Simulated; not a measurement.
# CrF6Mg, PBE +U: a self-consistent calculation at fixed positions

Program: an electronic-structure code (development build), plane waves with its own PAW datasets. The cell is strained, with displaced atoms. It was generated, and needn't be a real material.

## Input

Lengths are in Å, energies in eV and positions fractional. Keys for the starting density, mixing and convergence are left out.

```yaml
crystal:
  lattice:
    - [5.068931, 0.113912, -0.072352]
    - [-2.435814, 4.226414, 0.071453]
    - [-0.128029, -2.820523, 4.199306]
  atoms:
    - { symbol: Cr, position: [0.00175, 0.000595, 0.999911], spin: -3.0 }
    - { symbol: F, position: [0.236198, 0.894916, 0.760309] }
    - { symbol: F, position: [0.856092, 0.105918, 0.764035] }
    - { symbol: F, position: [0.651485, 0.515734, 0.757594] }
    - { symbol: F, position: [0.751351, 0.10583, 0.238352] }
    - { symbol: F, position: [0.140242, 0.88737, 0.246967] }
    - { symbol: F, position: [0.336436, 0.48155, 0.236346] }
    - { symbol: Mg, position: [0.503721, 0.001286, 0.500879] }
kpoints:
  mp_grid: { grid: [4, 5, 4], shift: [0.0, 0.5, 0.5] }
magnetization:
  spin_polarized: true
scf:
  occupations: { method: fermi_dirac, width: 0.0196 }
  lower_state_search: "off"
hamiltonian:
  pseudopotentials: { kind: paw }
  xc: pbe
  hubbard:
    projectors: all-electron-ortho-atomic
    sites: [{ species: Cr, l: d, u_eff: 6.78 }]
basis:
  ecutwfc: 420
```

## Result

- Free energy: -10152.4053 eV per cell, -1269.0507 eV per atom (its zero depends on the PAW datasets)
- Valence electrons: 66
- Spin: collinear
- Total spin moment of the cell: about -2.0 μB

Electrons near each atom are the smooth valence density's integral over a sphere (radii in Å: Cr 1.40, F 0.96, Mg 1.40). The spheres may overlap, only waves up to 11 Å⁻¹ are summed, and the values aren't ionic charges. The spin moments are the program's own, from other spheres that don't overlap.

| Atom | Electrons | Spin moment, μB |
|---|---|---|
| Cr 1 | 15.33 | -1.64 |
| F 2 | 6.77 | 0.01 |
| F 3 | 6.82 | 0.01 |
| F 4 | 6.78 | 0.02 |
| F 5 | 6.76 | 0.02 |
| F 6 | 6.79 | 0.02 |
| F 7 | 6.79 | 0.01 |
| Mg 8 | 10.48 | 0.00 |

Eigenvalues of the Hubbard occupation matrices (spin up; spin down):

- Cr 1 3d: 0.11 0.12 0.15 0.27 0.28; 0.27 0.34 0.35 0.97 0.97

Long-wave Fourier components of the smooth valence density, as its integral over the cell times exp(-iG·r), in electrons:

| h k l | d, Å | Re | Im |
|---|---|---|---|
| 0 0 1 | 4.221 | 5.12 | 0.02 |
| 1 0 0 | 4.175 | 4.26 | -0.07 |
| 1 -1 0 | 4.091 | 3.27 | -0.03 |
| 0 1 -1 | 4.033 | 4.11 | -0.46 |
| 1 0 -1 | 3.669 | 24.9 | -0.04 |
| 0 1 0 | 3.575 | 24.2 | -0.03 |
| 1 -1 1 | 3.488 | 24.2 | 1.20 |
| 1 -1 -1 | 2.586 | 8.97 | -0.29 |
| 1 0 1 | 2.559 | 8.58 | -0.17 |
| 1 1 -1 | 2.536 | 1.62 | -0.59 |
| 2 -1 0 | 2.532 | 1.43 | -0.90 |
| 0 1 -2 | 2.524 | 9.39 | -0.99 |
| 1 -2 1 | 2.438 | 1.54 | 0.23 |
| 1 0 -2 | 2.217 | 0.47 | -0.45 |

This state isn't known to be the ground state.
